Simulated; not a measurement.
# Np2O4, PBE: a self-consistent calculation at fixed positions

Program: an electronic-structure code (development build), plane waves with its own PAW datasets. The cell is a known structure type with other elements put in, at an estimated volume. It was generated, and needn't be a real material.

## Input

Lengths are in Å, energies in eV and positions fractional. Keys for the starting density, mixing and convergence are left out.

```yaml
crystal:
  lattice:
    - [2.72368458, 2.72368458, 0.0]
    - [-2.72368458, 2.72368458, 0.0]
    - [0.0, 0.0, 5.44736916]
  atoms:
    - { symbol: Np, position: [0.0, 0.0, 0.0], spin: 3.0 }
    - { symbol: Np, position: [0.5, 0.5, 0.5], spin: 3.0 }
    - { symbol: O, position: [0.5, 0.0, 0.25] }
    - { symbol: O, position: [0.0, 0.5, 0.75] }
    - { symbol: O, position: [0.5, 0.0, 0.75] }
    - { symbol: O, position: [0.0, 0.5, 0.25] }
kpoints:
  mp_grid: { grid: [5, 5, 4], shift: [0.5, 0.5, 0.5] }
magnetization:
  spin_polarized: true
scf:
  occupations: { method: fermi_dirac }
hamiltonian:
  pseudopotentials: { kind: paw }
  xc: pbe
basis:
  ecutwfc: 420
```

## Result

- Free energy: -31408.0967 eV per cell, -5234.6828 eV per atom (its zero depends on the PAW datasets)
- Energy extrapolated to zero smearing: -31407.9345 eV per cell
- Valence electrons: 54
- k-points at the start of the run: 12
- Spin: collinear
- Total spin moment of the cell: about 6.0 μB

Electrons near each atom are the smooth valence density's integral over a sphere (radii in Å: Np 1.40, O 0.95). The spheres may overlap, only waves up to 11 Å⁻¹ are summed, and the values aren't ionic charges. The spin moments are the program's own, from other spheres that don't overlap.

| Atom | Electrons | Spin moment, μB |
|---|---|---|
| Np 1 | 12.12 | 2.72 |
| Np 2 | 12.12 | 2.72 |
| O 3 | 5.71 | -0.08 |
| O 4 | 5.71 | -0.08 |
| O 5 | 5.71 | -0.08 |
| O 6 | 5.71 | -0.08 |

Long-wave Fourier components of the smooth valence density, as the integral over the cell of the density times exp(-iG·r), in electrons:

| h k l | d, Å | Re | Im |
|---|---|---|---|
| 0 1 1 | 3.145 | 14.0 | 0.00 |
| 0 1 -1 | 3.145 | 14.0 | 0.00 |
| 1 0 1 | 3.145 | 14.0 | 0.00 |
| 1 0 -1 | 3.145 | 14.0 | 0.00 |
| 0 0 2 | 2.724 | -5.65 | 0.00 |
| 1 1 0 | 2.724 | -5.65 | 0.00 |
| 1 -1 0 | 2.724 | -5.65 | 0.00 |
| 0 2 0 | 1.926 | 16.6 | 0.00 |
| 1 1 2 | 1.926 | 16.6 | 0.00 |
| 1 1 -2 | 1.926 | 16.6 | 0.00 |
| 1 -1 2 | 1.926 | 16.6 | 0.00 |
| 1 -1 -2 | 1.926 | 16.6 | 0.00 |
| 2 0 0 | 1.926 | 16.6 | 0.00 |
| 0 1 3 | 1.642 | 2.78 | 0.00 |

This state isn't known to be the ground state. An open f shell has many self-consistent states, and a run often ends in a higher one.
